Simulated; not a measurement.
# BiMn6O8, PBE: a self-consistent calculation at fixed positions

Program: an electronic-structure code (development build), plane waves with its own PAW datasets. The cell is a known structure type with other elements put in, then strained and with its atoms displaced. It was generated, and needn't be a real material.

## Input

Lengths are in Å, energies in eV and positions fractional. Keys for the starting density, mixing and convergence are left out.

```yaml
crystal:
  lattice:
    - [-0.006978, 4.592349, 4.860287]
    - [4.753877, -0.090847, 4.944156]
    - [4.725123, 4.647465, -0.062093]
  atoms:
    - { symbol: Bi, position: [0.994785, 0.033277, 0.004884] }
    - { symbol: Mn, position: [0.952177, 0.010189, 0.492907] }
    - { symbol: Mn, position: [0.49996, 0.469138, 0.025813] }
    - { symbol: Mn, position: [0.46857, 0.983323, 0.9881] }
    - { symbol: Mn, position: [0.963826, 0.486947, 0.501461] }
    - { symbol: Mn, position: [0.466447, 0.003224, 0.486468] }
    - { symbol: Mn, position: [0.042657, 0.488171, 0.967546] }
    - { symbol: O, position: [0.163294, 0.15685, 0.088516] }
    - { symbol: O, position: [0.439117, 0.892053, 0.804978] }
    - { symbol: O, position: [0.136106, 0.132, 0.59092] }
    - { symbol: O, position: [0.811892, 0.38668, 0.902213] }
    - { symbol: O, position: [0.532102, 0.201289, 0.089777] }
    - { symbol: O, position: [0.898336, 0.851768, 0.81926] }
    - { symbol: O, position: [0.177729, 0.529344, 0.136494] }
    - { symbol: O, position: [0.881478, 0.866061, 0.365455] }
kpoints:
  mp_grid: { grid: [4, 3, 3], shift: [0.0, 0.0, 0.5] }
magnetization:
  spin_polarized: true
scf:
  occupations: { method: gaussian, width: 0.0149 }
hamiltonian:
  pseudopotentials: { kind: paw }
  xc: pbe
total_charge: -2
basis:
  ecutwfc: 420
```

## Result

- Free energy: -40302.7353 eV per cell, -2686.8490 eV per atom (its zero depends on the PAW datasets)
- Energy extrapolated to zero smearing: -40302.7349 eV per cell
- Valence electrons: 155
- k-points at the start of the run: 19
- Spin: collinear
- Total spin moment of the cell: about -1.0 μB

Electrons near each atom are the smooth valence density's integral over a sphere (radii in Å: Bi 1.40, Mn 1.40, O 0.95). The spheres may overlap, only waves up to 11 Å⁻¹ are summed, and the values aren't ionic charges. The spin moments are the program's own, from other spheres that don't overlap.

| Atom | Electrons | Spin moment, μB |
|---|---|---|
| Bi 1 | 13.30 | 0.01 |
| Mn 2 | 14.78 | -3.23 |
| Mn 3 | 16.61 | 2.13 |
| Mn 4 | 15.55 | -2.35 |
| Mn 5 | 14.30 | -3.52 |
| Mn 6 | 15.02 | 2.63 |
| Mn 7 | 14.82 | 3.16 |
| O 8 | 5.93 | -0.03 |
| O 9 | 5.83 | -0.04 |
| O 10 | 5.78 | 0.00 |
| O 11 | 5.91 | 0.04 |
| O 12 | 5.88 | 0.04 |
| O 13 | 5.70 | -0.03 |
| O 14 | 5.79 | 0.06 |
| O 15 | 5.80 | -0.06 |

Long-wave Fourier components of the smooth valence density, as its integral over the cell times exp(-iG·r), in electrons:

| h k l | d, Å | Re | Im |
|---|---|---|---|
| 0 1 0 | 5.593 | 22.1 | -11.3 |
| 0 0 1 | 5.548 | 24.9 | 1.78 |
| 1 0 0 | 5.466 | 19.9 | -4.26 |
| 1 1 1 | 5.453 | 23.6 | -0.94 |
| 1 1 0 | 4.931 | -19.1 | -2.77 |
| 0 1 1 | 4.743 | -23.9 | -5.07 |
| 1 0 1 | 4.664 | -21.7 | -6.91 |
| 0 1 -1 | 3.441 | -13.8 | -11.2 |
| 1 2 1 | 3.426 | -9.58 | -19.0 |
| 1 0 -1 | 3.411 | -13.4 | -11.1 |
| 2 1 1 | 3.338 | -10.8 | 2.99 |
| 1 -1 0 | 3.338 | -8.37 | -0.96 |
| 1 1 2 | 3.313 | -11.3 | -14.5 |
| 1 2 0 | 2.979 | -5.58 | -10.6 |

A later search on this cell and these settings reached a state 4.5 meV per atom lower, so the state above isn't the ground state.
